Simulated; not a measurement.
# SnMg2, PBEsol: a self-consistent calculation at fixed positions

Program: an electronic-structure code (development build), plane waves with its own PAW datasets. The cell is strained, with displaced atoms. It was generated, and needn't be a real material.

## Input

Lengths are in Å, energies in eV and positions fractional. Keys for the starting density, mixing and convergence are left out.

```yaml
crystal:
  lattice:
    - [0.019004, 3.407054, 3.432299]
    - [3.425756, 0.003851, 3.447452]
    - [3.410191, 3.406641, 0.019417]
  atoms:
    - { symbol: Sn, position: [0.954491, 0.989785, 0.053055] }
    - { symbol: Mg, position: [0.235124, 0.261733, 0.224051] }
    - { symbol: Mg, position: [0.723137, 0.728549, 0.720594] }
kpoints:
  mp_grid: { grid: [5, 5, 5], shift: [0.5, 0.0, 0.0] }
magnetization:
  spin_polarized: false
scf:
  occupations: { method: fermi_dirac }
  lower_state_search: "off"
hamiltonian:
  pseudopotentials: { kind: paw }
  xc: pbesol
basis:
  ecutwfc: 420
```

## Result

- Free energy: -9774.2318 eV per cell, -3258.0773 eV per atom (its zero depends on the PAW datasets)
- Energy extrapolated to zero smearing: -9774.2253 eV per cell
- Valence electrons: 34
- k-points at the start of the run: 63
- Spin: not polarised

Electrons near each atom are the smooth valence density's integral over a sphere (radii in Å: Sn 1.40, Mg 1.40). The spheres may overlap, only waves up to 11 Å⁻¹ are summed, and the values aren't ionic charges.

| Atom | Electrons |
|---|---|
| Sn 1 | 12.45 |
| Mg 2 | 8.86 |
| Mg 3 | 8.89 |

Long-wave Fourier components of the smooth valence density, as its integral over the cell times exp(-iG·r), in electrons:

| h k l | d, Å | Re | Im |
|---|---|---|---|
| 1 1 1 | 3.959 | 12.3 | 0.95 |
| 0 1 0 | 3.953 | 8.41 | 0.60 |
| 1 0 0 | 3.930 | 9.03 | 2.76 |
| 0 0 1 | 3.929 | 9.30 | -3.35 |
| 1 1 0 | 3.430 | -5.97 | 0.78 |
| 0 1 1 | 3.408 | -5.69 | -5.45 |
| 1 0 1 | 3.405 | -5.07 | -4.91 |
| 1 2 1 | 2.430 | 18.1 | 4.98 |
| 2 1 1 | 2.418 | 17.4 | 7.60 |
| 0 1 -1 | 2.415 | 18.5 | 0.67 |
| 1 1 2 | 2.410 | 17.1 | 4.15 |
| 1 -1 0 | 2.408 | 18.9 | 2.69 |
| 1 0 -1 | 2.406 | 18.0 | 3.18 |
| 2 2 1 | 2.072 | 1.95 | 0.34 |

This state isn't known to be the ground state.
